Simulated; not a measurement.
# S8B4Ba, PBE: a self-consistent calculation at fixed positions

Program: an electronic-structure code (development build), plane waves with its own PAW datasets. The cell is a crystal's, with a point defect. It was generated, and needn't be a real material.

## Input

Lengths are in Å, energies in eV and positions fractional. Keys for the starting density, mixing and convergence are left out.

```yaml
crystal:
  lattice:
    - [6.606133, -0.05918, -0.147608]
    - [3.372961, -7.791495, -0.176359]
    - [2.269304, -0.092783, -5.442469]
  atoms:
    - { symbol: S, position: [0.288353, 0.024292, 0.725258] }
    - { symbol: S, position: [0.315692, 0.972325, 0.250309] }
    - { symbol: B, position: [0.861966, 0.724559, 0.617799] }
    - { symbol: B, position: [0.60145, 0.271911, 0.117774] }
    - { symbol: B, position: [0.440191, 0.03138, 0.952256] }
    - { symbol: B, position: [0.501334, 0.944314, 0.423884] }
    - { symbol: S, position: [0.411831, 0.286403, 0.930232] }
    - { symbol: S, position: [0.683488, 0.736341, 0.443084] }
    - { symbol: Ba, position: [0.907076, 0.292334, 0.528983] }
    - { symbol: S, position: [0.681537, 0.101796, 0.330496] }
    - { symbol: S, position: [0.773142, 0.898808, 0.84753] }
    - { symbol: S, position: [0.163049, 0.565932, 0.553541] }
    - { symbol: S, position: [0.705913, 0.439597, 0.080985] }
kpoints:
  mp_grid: { grid: [3, 3, 4], shift: [0.0, 0.0, 0.0] }
magnetization:
  spin_polarized: false
scf:
  occupations: { method: fermi_dirac }
  lower_state_search: "off"
hamiltonian:
  pseudopotentials: { kind: paw }
  xc: pbe
total_charge: 1
basis:
  ecutwfc: 420
```

## Result

- Free energy: -13799.0329 eV per cell, -1061.4641 eV per atom (its zero depends on the PAW datasets)
- Energy extrapolated to zero smearing: -13798.8589 eV per cell
- Valence electrons: 69
- k-points at the start of the run: 19
- Spin: not polarised

Electrons near each atom are the smooth valence density's integral over a sphere (radii in Å: S 1.32, B 1.15, Ba 1.40). The spheres may overlap, only waves up to 11 Å⁻¹ are summed, and the values aren't ionic charges.

| Atom | Electrons |
|---|---|
| S 1 | 5.51 |
| S 2 | 5.82 |
| B 3 | 3.12 |
| B 4 | 3.30 |
| B 5 | 3.38 |
| B 6 | 3.77 |
| S 7 | 5.33 |
| S 8 | 5.71 |
| Ba 9 | 7.32 |
| S 10 | 5.51 |
| S 11 | 5.40 |
| S 12 | 5.20 |
| S 13 | 5.36 |

Long-wave Fourier components of the smooth valence density, as its integral over the cell times exp(-iG·r), in electrons:

| h k l | d, Å | Re | Im |
|---|---|---|---|
| 0 1 0 | 7.759 | 9.53 | -7.08 |
| 1 1 0 | 5.641 | -10.1 | -1.92 |
| 1 0 0 | 5.617 | -8.08 | 8.46 |
| 0 0 1 | 5.389 | -7.14 | 0.10 |
| 1 1 1 | 4.979 | 0.00 | 0.41 |
| 1 0 1 | 4.888 | -5.74 | 4.87 |
| 0 1 1 | 4.482 | -1.17 | -6.52 |
| 0 1 -1 | 4.373 | 3.13 | -5.45 |
| 1 2 0 | 3.941 | -9.09 | -11.6 |
| 1 -1 0 | 3.917 | -7.14 | -5.32 |
| 0 2 0 | 3.880 | 2.51 | 3.87 |
| 1 2 1 | 3.725 | 2.93 | 3.06 |
| 1 -1 1 | 3.613 | 5.16 | -5.14 |
| 1 0 -1 | 3.326 | -10.9 | -5.68 |

This state isn't known to be the ground state.
